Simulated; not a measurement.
# Ca2Au2Bi2, r2SCAN: a self-consistent calculation at fixed positions

Program: an electronic-structure code (development build), plane waves with its own PAW datasets. The cell is a slab in vacuum. It was generated, and needn't be a real material.

## Input

Lengths are in Å, energies in eV and positions fractional. Keys for the starting density, mixing and convergence are left out.

```yaml
crystal:
  lattice:
    - [4.849477, 0.0, 0.0]
    - [-2.330151, 4.381816, 0.0]
    - [0.0, 0.0, 23.15629255]
  atoms:
    - { symbol: Ca, position: [0.076314, 0.893557, 0.36707085] }
    - { symbol: Ca, position: [0.388821, 0.559801, 0.54377762] }
    - { symbol: Au, position: [0.390687, 0.572477, 0.4104115] }
    - { symbol: Au, position: [0.70725, 0.163561, 0.58485596] }
    - { symbol: Bi, position: [0.753234, 0.218586, 0.45958734] }
    - { symbol: Bi, position: [0.02927, 0.864636, 0.63292915] }
kpoints:
  mp_grid: { grid: [4, 4, 1], shift: [0.0, 0.5, 0.0] }
magnetization:
  spin_polarized: false
scf:
  occupations: { method: cold, width: 0.1019 }
  lower_state_search: "off"
hamiltonian:
  pseudopotentials: { kind: paw }
  xc: r2scan
efield:
  axis: 3
  dipole_correction: true
basis:
  ecutwfc: 500
```

## Result

- Free energy: -54794.6421 eV per cell, -9132.4403 eV per atom (its zero depends on the PAW datasets)
- Energy extrapolated to zero smearing: -54794.6385 eV per cell
- Valence electrons: 88
- k-points at the start of the run: 8
- Spin: not polarised

Electrons near each atom are the smooth valence density's integral over a sphere (radii in Å: Ca 1.40, Au 1.40, Bi 1.40). The spheres may overlap, only waves up to 11 Å⁻¹ are summed, and the values aren't ionic charges.

| Atom | Electrons |
|---|---|
| Ca 1 | 8.34 |
| Ca 2 | 8.41 |
| Au 3 | 17.85 |
| Au 4 | 17.85 |
| Bi 5 | 12.84 |
| Bi 6 | 12.76 |

Long-wave Fourier components of the smooth valence density, as the integral over the cell of the density times exp(-iG·r), in electrons:

| h k l | d, Å | Re | Im |
|---|---|---|---|
| 0 0 1 | 23.156 | -72.5 | 2.20 |
| 0 0 2 | 11.578 | 35.0 | -2.27 |
| 0 0 3 | 7.719 | 4.76 | -0.07 |
| 0 0 4 | 5.789 | -29.3 | 3.01 |
| 0 0 5 | 4.631 | 33.2 | -4.37 |
| 0 1 0 | 4.382 | 2.29 | -1.72 |
| 0 1 1 | 4.305 | 4.52 | 14.7 |
| 0 1 -1 | 4.305 | -3.32 | -5.24 |
| 1 0 0 | 4.282 | -4.09 | 5.81 |
| 1 0 1 | 4.210 | -2.38 | -0.93 |
| 1 0 -1 | 4.210 | 16.2 | -12.5 |
| 1 -1 0 | 4.204 | -6.79 | 10.6 |
| 1 -1 1 | 4.136 | 14.3 | -17.6 |
| 1 -1 -1 | 4.136 | 2.07 | -7.43 |

This state isn't known to be the ground state.
